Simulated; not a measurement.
# Li4Ag2In2, PBE: a self-consistent calculation at fixed positions

Program: an electronic-structure code (development build), plane waves with its own PAW datasets. The cell is a known structure type with other elements put in, at an estimated volume. It was generated, and needn't be a real material.

## Input

Lengths are in Å, energies in eV and positions fractional. Keys for the starting density, mixing and convergence are left out.

```yaml
crystal:
  lattice:
    - [0.0, 5.421805, 0.0]
    - [5.421805, 0.0, 0.0]
    - [2.710902, 2.710902, -5.206462]
  atoms:
    - { symbol: Li, position: [0.375, 0.375, 0.75] }
    - { symbol: Li, position: [0.625, 0.125, 0.25] }
    - { symbol: Li, position: [0.875, 0.875, 0.75] }
    - { symbol: Li, position: [0.125, 0.625, 0.25] }
    - { symbol: Ag, position: [0.0, 0.0, 0.0] }
    - { symbol: Ag, position: [0.75, 0.25, 0.5] }
    - { symbol: In, position: [0.5, 0.5, 0.0] }
    - { symbol: In, position: [0.25, 0.75, 0.5] }
kpoints:
  mp_grid: { grid: [4, 4, 4], shift: [0.0, 0.0, 0.5] }
magnetization:
  spin_polarized: false
scf:
  occupations: { method: fermi_dirac }
  lower_state_search: "off"
hamiltonian:
  pseudopotentials: { kind: paw }
  xc: pbe
basis:
  ecutwfc: 420
```

## Result

- Free energy: -27190.1956 eV per cell, -3398.7744 eV per atom (its zero depends on the PAW datasets)
- Energy extrapolated to zero smearing: -27190.1457 eV per cell
- Valence electrons: 76
- k-points at the start of the run: 11
- Spin: not polarised

Electrons near each atom are the smooth valence density's integral over a sphere (radii in Å: Li 1.40, Ag 1.40, In 1.40). The spheres may overlap, only waves up to 11 Å⁻¹ are summed, and the values aren't ionic charges.

| Atom | Electrons |
|---|---|
| Li 1 | 3.36 |
| Li 2 | 3.36 |
| Li 3 | 3.36 |
| Li 4 | 3.36 |
| Ag 5 | 18.07 |
| Ag 6 | 18.07 |
| In 7 | 11.52 |
| In 8 | 11.52 |

Long-wave Fourier components of the smooth valence density, as the integral over the cell of the density times exp(-iG·r), in electrons:

| h k l | d, Å | Re | Im |
|---|---|---|---|
| 0 1 0 | 4.809 | 5.82 | -5.82 |
| 1 0 0 | 4.809 | 5.82 | 5.82 |
| 1 0 1 | 4.809 | 5.82 | -5.82 |
| 0 1 1 | 4.809 | 5.82 | 5.82 |
| 1 1 0 | 3.087 | 41.1 | 7.38 |
| 1 1 2 | 3.087 | 41.1 | -7.38 |
| 1 -1 1 | 3.087 | 41.1 | 7.38 |
| 1 -1 -1 | 3.087 | 41.1 | -7.38 |
| 0 1 2 | 2.923 | 5.07 | -5.07 |
| 0 1 -1 | 2.923 | 5.07 | 5.07 |
| 1 0 2 | 2.923 | 5.07 | 5.07 |
| 1 0 -1 | 2.923 | 5.07 | -5.07 |
| 0 2 1 | 2.711 | 30.0 | 0.00 |
| 2 0 1 | 2.711 | 30.0 | 0.00 |

This state isn't known to be the ground state.
